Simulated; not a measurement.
# Cr2O6Ca2, PBE +U: a self-consistent calculation at fixed positions

Program: an electronic-structure code (development build), plane waves with its own PAW datasets. The cell is a known structure type with other elements put in, at an estimated volume. It was generated, and needn't be a real material.

## Input

Lengths are in Å, energies in eV and positions fractional. Keys for the starting density, mixing and convergence are left out.

```yaml
crystal:
  lattice:
    - [3.81447528, 0.0, 0.0]
    - [0.0, 3.81447528, 0.0]
    - [0.0, 0.0, 7.62895056]
  atoms:
    - { symbol: Cr, position: [0.0, 0.0, 0.0], spin: 2.0 }
    - { symbol: Cr, position: [0.0, 0.0, 0.5], spin: 2.0 }
    - { symbol: O, position: [0.5, 0.0, 0.0] }
    - { symbol: O, position: [0.5, 0.0, 0.5] }
    - { symbol: O, position: [0.0, 0.5, 0.0] }
    - { symbol: O, position: [0.0, 0.5, 0.5] }
    - { symbol: O, position: [0.0, 0.0, 0.25] }
    - { symbol: O, position: [0.0, 0.0, 0.75] }
    - { symbol: Ca, position: [0.5, 0.5, 0.25] }
    - { symbol: Ca, position: [0.5, 0.5, 0.75] }
kpoints:
  mp_grid: { grid: [5, 5, 3], shift: [0.5, 0.5, 0.0] }
magnetization:
  spin_polarized: true
scf:
  occupations: { method: gaussian, width: 0.0256 }
hamiltonian:
  pseudopotentials: { kind: paw }
  xc: pbe
  hubbard:
    projectors: all-electron-ortho-atomic
    sites: [{ species: Cr, l: d, u_eff: 5.85 }]
basis:
  ecutwfc: 420
```

## Result

- Free energy: -13792.4812 eV per cell, -1379.2481 eV per atom (its zero depends on the PAW datasets)
- Energy extrapolated to zero smearing: -13792.4796 eV per cell
- Valence electrons: 84
- k-points at the start of the run: 12
- Spin: collinear
- Total spin moment of the cell: about 4.0 μB

Electrons near each atom are the smooth valence density's integral over a sphere (radii in Å: Cr 1.40, O 0.95, Ca 1.40). The spheres may overlap, only waves up to 11 Å⁻¹ are summed, and the values aren't ionic charges. The spin moments are the program's own, from other spheres that don't overlap.

| Atom | Electrons | Spin moment, μB |
|---|---|---|
| Cr 1 | 14.69 | 2.13 |
| Cr 2 | 14.69 | 2.13 |
| O 3 | 5.71 | -0.20 |
| O 4 | 5.71 | -0.20 |
| O 5 | 5.71 | -0.20 |
| O 6 | 5.71 | -0.20 |
| O 7 | 5.72 | -0.19 |
| O 8 | 5.72 | -0.19 |
| Ca 9 | 8.37 | 0.01 |
| Ca 10 | 8.37 | 0.01 |

Long-wave Fourier components of the smooth valence density, as the integral over the cell of the density times exp(-iG·r), in electrons:

| h k l | d, Å | Re | Im |
|---|---|---|---|
| 0 0 2 | 3.814 | 17.8 | 0.00 |
| 0 1 0 | 3.814 | 17.8 | 0.00 |
| 1 0 0 | 3.814 | 17.8 | 0.00 |
| 0 1 2 | 2.697 | 18.9 | 0.00 |
| 0 1 -2 | 2.697 | 18.9 | 0.00 |
| 1 0 2 | 2.697 | 18.9 | 0.00 |
| 1 0 -2 | 2.697 | 18.9 | 0.00 |
| 1 1 0 | 2.697 | 18.9 | 0.00 |
| 1 -1 0 | 2.697 | 18.9 | 0.00 |
| 1 1 2 | 2.202 | -14.3 | 0.00 |
| 1 1 -2 | 2.202 | -14.3 | 0.00 |
| 1 -1 2 | 2.202 | -14.3 | 0.00 |
| 1 -1 -2 | 2.202 | -14.3 | 0.00 |
| 0 0 4 | 1.907 | 36.0 | 0.00 |

This state isn't known to be the ground state.
